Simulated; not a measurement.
# MgSnI6, a composed functional: a self-consistent calculation at fixed positions

Program: an electronic-structure code (development build), plane waves with its own PAW datasets. The cell is a known structure type with other elements put in, at an estimated volume. It was generated, and needn't be a real material.

## Input

Lengths are in Å, energies in eV and positions fractional. Keys for the starting density, mixing and convergence are left out.

```yaml
crystal:
  lattice:
    - [3.722625, 6.44777, 0.0]
    - [-3.722625, 6.44777, 0.0]
    - [-3.722625, 2.149252, 6.599086]
  atoms:
    - { symbol: Mg, position: [0.0, 0.0, 0.0] }
    - { symbol: Sn, position: [0.5, 0.0, 0.5] }
    - { symbol: I, position: [0.239, 0.859, 0.76] }
    - { symbol: I, position: [0.902, 0.479, 0.76] }
    - { symbol: I, position: [0.619, 0.142, 0.76] }
    - { symbol: I, position: [0.761, 0.141, 0.24] }
    - { symbol: I, position: [0.098, 0.521, 0.24] }
    - { symbol: I, position: [0.381, 0.858, 0.24] }
kpoints:
  mp_grid: { grid: [3, 4, 3], shift: [0.0, 0.5, 0.0] }
magnetization:
  spin_polarized: false
scf:
  occupations: { method: fermi_dirac, width: 0.0156 }
  lower_state_search: "off"
hamiltonian:
  pseudopotentials: { kind: paw }
  xc: { exchange: rpw86, correlation: pbe }
basis:
  ecutwfc: 420
```

## Result

- Free energy: -53404.4534 eV per cell, -6675.5567 eV per atom (its zero depends on the PAW datasets)
- Energy extrapolated to zero smearing: -53404.4534 eV per cell
- Valence electrons: 126
- k-points at the start of the run: 18
- Spin: not polarised

Electrons near each atom are the smooth valence density's integral over a sphere (radii in Å: Mg 1.40, Sn 1.40, I 1.40). The spheres may overlap, only waves up to 11 Å⁻¹ are summed, and the values aren't ionic charges.

| Atom | Electrons |
|---|---|
| Mg 1 | 8.99 |
| Sn 2 | 11.98 |
| I 3 | 15.06 |
| I 4 | 15.06 |
| I 5 | 15.06 |
| I 6 | 15.06 |
| I 7 | 15.06 |
| I 8 | 15.06 |

Long-wave Fourier components of the smooth valence density, as its integral over the cell times exp(-iG·r), in electrons:

| h k l | d, Å | Re | Im |
|---|---|---|---|
| 0 0 1 | 6.599 | 2.56 | 0.00 |
| 0 1 1 | 6.131 | 1.54 | 0.00 |
| 1 0 0 | 6.131 | 1.54 | 0.00 |
| 1 1 0 | 6.131 | 1.54 | 0.00 |
| 1 0 -1 | 5.403 | 27.3 | 0.00 |
| 1 1 1 | 5.403 | 27.3 | 0.00 |
| 0 1 0 | 5.403 | 27.3 | 0.00 |
| 1 0 1 | 3.926 | 11.2 | 0.00 |
| 0 1 2 | 3.926 | 11.2 | 0.00 |
| 1 1 -1 | 3.926 | 11.2 | 0.00 |
| 1 -1 -1 | 3.723 | -17.4 | 0.00 |
| 2 1 0 | 3.723 | -17.4 | 0.00 |
| 1 2 1 | 3.723 | -17.4 | 0.00 |
| 1 1 2 | 3.374 | -4.05 | 0.00 |

This state isn't known to be the ground state.
